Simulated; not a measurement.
# GeAg2S4Sr, a composed functional: a self-consistent calculation at fixed positions

Program: an electronic-structure code (development build), plane waves with its own PAW datasets. The cell is a known structure type with other elements put in, at an estimated volume. It was generated, and needn't be a real material.

## Input

Lengths are in Å, energies in eV and positions fractional. Keys for the starting density, mixing and convergence are left out.

```yaml
crystal:
  lattice:
    - [-3.417577, 3.417577, 4.0127]
    - [3.417577, -3.417577, 4.0127]
    - [3.417577, 3.417577, -4.0127]
  atoms:
    - { symbol: Ge, position: [0.5, 0.5, 0.0] }
    - { symbol: Ag, position: [0.75, 0.25, 0.5] }
    - { symbol: Ag, position: [0.25, 0.75, 0.5] }
    - { symbol: S, position: [0.5323, 0.5323, 0.3766] }
    - { symbol: S, position: [0.4677, 0.8443, 0.0] }
    - { symbol: S, position: [0.1557, 0.1557, 0.6234] }
    - { symbol: S, position: [0.8443, 0.4677, 0.0] }
    - { symbol: Sr, position: [0.0, 0.0, 0.0] }
kpoints:
  mp_grid: { grid: [4, 4, 4], shift: [0.0, 0.0, 0.0] }
magnetization:
  spin_polarized: false
scf:
  occupations: { method: fermi_dirac }
  lower_state_search: "off"
hamiltonian:
  pseudopotentials: { kind: paw }
  xc:
    exchange: { pbe: { weight: 1.0, kappa: 1.023, mu: 0.1405 } }
    correlation: lyp
basis:
  ecutwfc: 420
```

## Result

- Free energy: -26362.1662 eV per cell, -3295.2708 eV per atom (its zero depends on the PAW datasets)
- Energy extrapolated to zero smearing: -26362.1649 eV per cell
- Valence electrons: 86
- k-points at the start of the run: 13
- Spin: not polarised

Electrons near each atom are the smooth valence density's integral over a sphere (radii in Å: Ge 1.40, Ag 1.40, S 1.32, Sr 1.40). The spheres may overlap, only waves up to 11 Å⁻¹ are summed, and the values aren't ionic charges.

| Atom | Electrons |
|---|---|
| Ge 1 | 13.43 |
| Ag 2 | 17.98 |
| Ag 3 | 17.98 |
| S 4 | 5.39 |
| S 5 | 5.39 |
| S 6 | 5.39 |
| S 7 | 5.39 |
| Sr 8 | 7.92 |

Long-wave Fourier components of the smooth valence density, as its integral over the cell times exp(-iG·r), in electrons:

| h k l | d, Å | Re | Im |
|---|---|---|---|
| 0 1 0 | 5.204 | -8.66 | 0.00 |
| 0 1 -1 | 5.204 | -8.66 | 0.00 |
| 1 0 0 | 5.204 | -8.66 | 0.00 |
| 1 0 -1 | 5.204 | -8.66 | 0.00 |
| 1 -1 0 | 4.833 | -10.9 | 0.00 |
| 0 0 1 | 4.833 | -10.9 | 0.00 |
| 1 1 -1 | 4.013 | -18.6 | 0.00 |
| 1 -1 1 | 3.418 | 33.8 | 0.00 |
| 1 -1 -1 | 3.418 | 33.8 | 0.00 |
| 0 2 -1 | 3.087 | 39.6 | 8.82 |
| 1 1 -2 | 3.087 | 39.6 | -8.82 |
| 2 0 -1 | 3.087 | 39.6 | 8.82 |
| 1 1 0 | 3.087 | 39.6 | -8.82 |
| 0 1 1 | 2.857 | -3.52 | 5.32 |

This state isn't known to be the ground state.
